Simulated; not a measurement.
# CaCuO2, PBE: a self-consistent calculation at fixed positions

Program: an electronic-structure code (development build), plane waves with its own PAW datasets. The cell matches entry 1525980 of the Crystallography Open Database, at 1.000 times its volume per atom.

## Input

Lengths are in Å, energies in eV and positions fractional. Keys for the starting density, mixing and convergence are left out.

```yaml
crystal:
  lattice:
    - [3.897613, 0.0, 0.0]
    - [0.0, 3.897613, 0.0]
    - [0.0, 0.0, 3.211505]
  atoms:
    - { symbol: Ca, position: [0.5, 0.5, 0.5] }
    - { symbol: Cu, position: [0.0, 0.0, 0.0] }
    - { symbol: O, position: [0.0, 0.5, 0.0] }
    - { symbol: O, position: [0.5, 0.0, 0.0] }
kpoints:
  mp_grid: { grid: [5, 5, 6], shift: [0.5, 0.5, 0.5] }
magnetization:
  spin_polarized: false
scf:
  occupations: { method: fermi_dirac }
  lower_state_search: "off"
hamiltonian:
  pseudopotentials: { kind: paw }
  xc: pbe
basis:
  ecutwfc: 420
```

## Result

- Free energy: -9579.0122 eV per cell, -2394.7530 eV per atom (its zero depends on the PAW datasets)
- Energy extrapolated to zero smearing: -9578.9887 eV per cell
- Valence electrons: 41
- k-points at the start of the run: 18
- Spin: not polarised

Electrons near each atom are the smooth valence density's integral over a sphere (radii in Å: Ca 1.40, Cu 1.40, O 0.95). The spheres may overlap, only waves up to 11 Å⁻¹ are summed, and the values aren't ionic charges.

| Atom | Electrons |
|---|---|
| Ca 1 | 8.61 |
| Cu 2 | 19.09 |
| O 3 | 5.68 |
| O 4 | 5.68 |

Long-wave Fourier components of the smooth valence density, as its integral over the cell times exp(-iG·r), in electrons:

| h k l | d, Å | Re | Im |
|---|---|---|---|
| 0 1 0 | 3.898 | 9.07 | 0.00 |
| 1 0 0 | 3.898 | 9.07 | 0.00 |
| 0 0 1 | 3.212 | 18.3 | 0.00 |
| 1 1 0 | 2.756 | 10.6 | 0.00 |
| 1 -1 0 | 2.756 | 10.6 | 0.00 |
| 0 1 1 | 2.478 | 17.8 | 0.00 |
| 0 1 -1 | 2.478 | 17.8 | 0.00 |
| 1 0 1 | 2.478 | 17.8 | 0.00 |
| 1 0 -1 | 2.478 | 17.8 | 0.00 |
| 1 1 1 | 2.091 | 1.57 | 0.00 |
| 1 1 -1 | 2.091 | 1.57 | 0.00 |
| 1 -1 1 | 2.091 | 1.57 | 0.00 |
| 1 -1 -1 | 2.091 | 1.57 | 0.00 |
| 0 2 0 | 1.949 | 20.4 | 0.00 |

This state isn't known to be the ground state.
